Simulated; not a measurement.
# Si2HoNi2, a composed functional: a self-consistent calculation at fixed positions

Program: an electronic-structure code (development build), plane waves with its own PAW datasets. The cell is a crystal's, with a point defect. It was generated, and needn't be a real material.

## Input

Lengths are in Å, energies in eV and positions fractional. Keys for the starting density, mixing and convergence are left out.

```yaml
crystal:
  lattice:
    - [-0.014401, 4.124091, -0.01239]
    - [4.148455, -0.014401, 0.027072]
    - [2.035302, 2.069364, -4.804236]
  atoms:
    - { symbol: Si, position: [0.397052, 0.364763, 0.239978] }
    - { symbol: Si, position: [0.622238, 0.637268, 0.746248] }
    - { symbol: Ho, position: [0.76136, 0.260987, 0.49492] }
    - { symbol: Ni, position: [0.264144, 0.759635, 0.491825] }
    - { symbol: Ni, position: [0.986193, 0.000712, 0.013712] }
kpoints:
  mp_grid: { grid: [5, 5, 4], shift: [0.5, 0.5, 0.0] }
magnetization:
  spin_polarized: false
scf:
  occupations: { method: fermi_dirac }
  lower_state_search: standard
hamiltonian:
  pseudopotentials: { kind: paw }
  xc: { exchange: r2scan, correlation: pbe }
basis:
  ecutwfc: 500
```

## Result

- Free energy: -24289.6737 eV per cell, -4857.9347 eV per atom (its zero depends on the PAW datasets)
- Energy extrapolated to zero smearing: -24289.4714 eV per cell
- Valence electrons: 65
- k-points at the start of the run: 51
- Spin: not polarised

Electrons near each atom are the smooth valence density's integral over a sphere (radii in Å: Si 1.40, Ho 1.40, Ni 1.38). The spheres may overlap, only waves up to 11 Å⁻¹ are summed, and the values aren't ionic charges.

| Atom | Electrons |
|---|---|
| Si 1 | 3.74 |
| Si 2 | 3.77 |
| Ho 3 | 19.55 |
| Ni 4 | 17.83 |
| Ni 5 | 17.06 |

Long-wave Fourier components of the smooth valence density, as the integral over the cell of the density times exp(-iG·r), in electrons:

| h k l | d, Å | Re | Im |
|---|---|---|---|
| 0 0 1 | 4.811 | -17.3 | -2.75 |
| 0 1 0 | 3.828 | 12.4 | -0.65 |
| 1 0 1 | 3.799 | 12.5 | -0.54 |
| 0 1 1 | 3.791 | 12.5 | -0.90 |
| 1 0 0 | 3.782 | 11.9 | 2.07 |
| 1 -1 0 | 2.935 | -11.4 | 1.54 |
| 1 1 1 | 2.914 | -11.1 | 2.64 |
| 0 1 -1 | 2.554 | 13.2 | 0.51 |
| 1 0 2 | 2.539 | 13.6 | -1.60 |
| 1 0 -1 | 2.525 | 13.5 | 2.57 |
| 0 1 2 | 2.522 | 12.4 | -1.61 |
| 1 -1 1 | 2.521 | 36.3 | 0.71 |
| 1 1 0 | 2.498 | 36.0 | -2.47 |
| 1 -1 -1 | 2.490 | 36.1 | 0.80 |

This state isn't known to be the ground state. Spin polarisation was switched off, and a magnetic state may lie much lower.
